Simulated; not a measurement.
# Ru2Na2O4, r2SCAN: a self-consistent calculation at fixed positions

Program: an electronic-structure code (development build), plane waves with its own PAW datasets. The cell is a slab in vacuum. It was generated, and needn't be a real material.

## Input

Lengths are in Å, energies in eV and positions fractional. Keys for the starting density, mixing and convergence are left out.

```yaml
crystal:
  lattice:
    - [3.095445, 0.0, 0.0]
    - [-0.224203, 6.497553, 0.0]
    - [0.0, 0.0, 19.37285841]
  atoms:
    - { symbol: Ru, position: [0.226446, 0.381706, 0.44359417], spin: 2.0 }
    - { symbol: Ru, position: [0.761548, 0.16994, 0.55032902], spin: 2.0 }
    - { symbol: Na, position: [0.249692, 0.886977, 0.43882624] }
    - { symbol: Na, position: [0.74076, 0.676272, 0.55725868] }
    - { symbol: O, position: [0.735684, 0.618939, 0.43875818] }
    - { symbol: O, position: [0.283226, 0.382898, 0.55120093] }
    - { symbol: O, position: [0.733328, 0.166974, 0.44776585] }
    - { symbol: O, position: [0.29799, 0.952604, 0.56124183] }
kpoints:
  mp_grid: { grid: [6, 3, 1], shift: [0.5, 0.0, 0.0] }
magnetization:
  spin_polarized: true
scf:
  occupations: { method: fermi_dirac }
hamiltonian:
  pseudopotentials: { kind: paw }
  xc: r2scan
efield:
  axis: 3
  dipole_correction: true
basis:
  ecutwfc: 500
```

## Result

- Free energy: -17029.9331 eV per cell, -2128.7416 eV per atom (its zero depends on the PAW datasets)
- Energy extrapolated to zero smearing: -17029.8760 eV per cell
- Valence electrons: 74
- k-points at the start of the run: 9
- Spin: collinear
- Total spin moment of the cell: about 3.4 μB

Electrons near each atom are the smooth valence density's integral over a sphere (radii in Å: Ru 1.40, Na 1.40, O 0.95). The spheres may overlap, only waves up to 11 Å⁻¹ are summed, and the values aren't ionic charges. The spin moments are the program's own, from other spheres that don't overlap.

| Atom | Electrons | Spin moment, μB |
|---|---|---|
| Ru 1 | 15.03 | 1.17 |
| Ru 2 | 15.26 | 0.88 |
| Na 3 | 8.41 | 0.00 |
| Na 4 | 8.40 | 0.00 |
| O 5 | 5.60 | 0.12 |
| O 6 | 5.68 | 0.14 |
| O 7 | 5.71 | 0.09 |
| O 8 | 5.64 | 0.15 |

Long-wave Fourier components of the smooth valence density, as the integral over the cell of the density times exp(-iG·r), in electrons:

| h k l | d, Å | Re | Im |
|---|---|---|---|
| 0 0 1 | 19.373 | -68.7 | -0.82 |
| 0 0 2 | 9.686 | 54.1 | 1.29 |
| 0 1 0 | 6.498 | -1.18 | -12.3 |
| 0 0 3 | 6.458 | -33.3 | -1.20 |
| 0 1 1 | 6.160 | 1.49 | 15.2 |
| 0 1 -1 | 6.160 | 0.67 | 8.17 |
| 0 1 2 | 5.396 | -1.60 | -16.2 |
| 0 1 -2 | 5.396 | -0.05 | -3.81 |
| 0 0 4 | 4.843 | 10.4 | 0.54 |
| 0 1 3 | 4.580 | 1.56 | 15.2 |
| 0 1 -3 | 4.580 | -0.55 | 0.13 |
| 0 1 4 | 3.883 | -1.44 | -12.5 |
| 0 1 -4 | 3.883 | 0.98 | 2.33 |
| 0 0 5 | 3.875 | 10.7 | 0.52 |

This state isn't known to be the ground state.
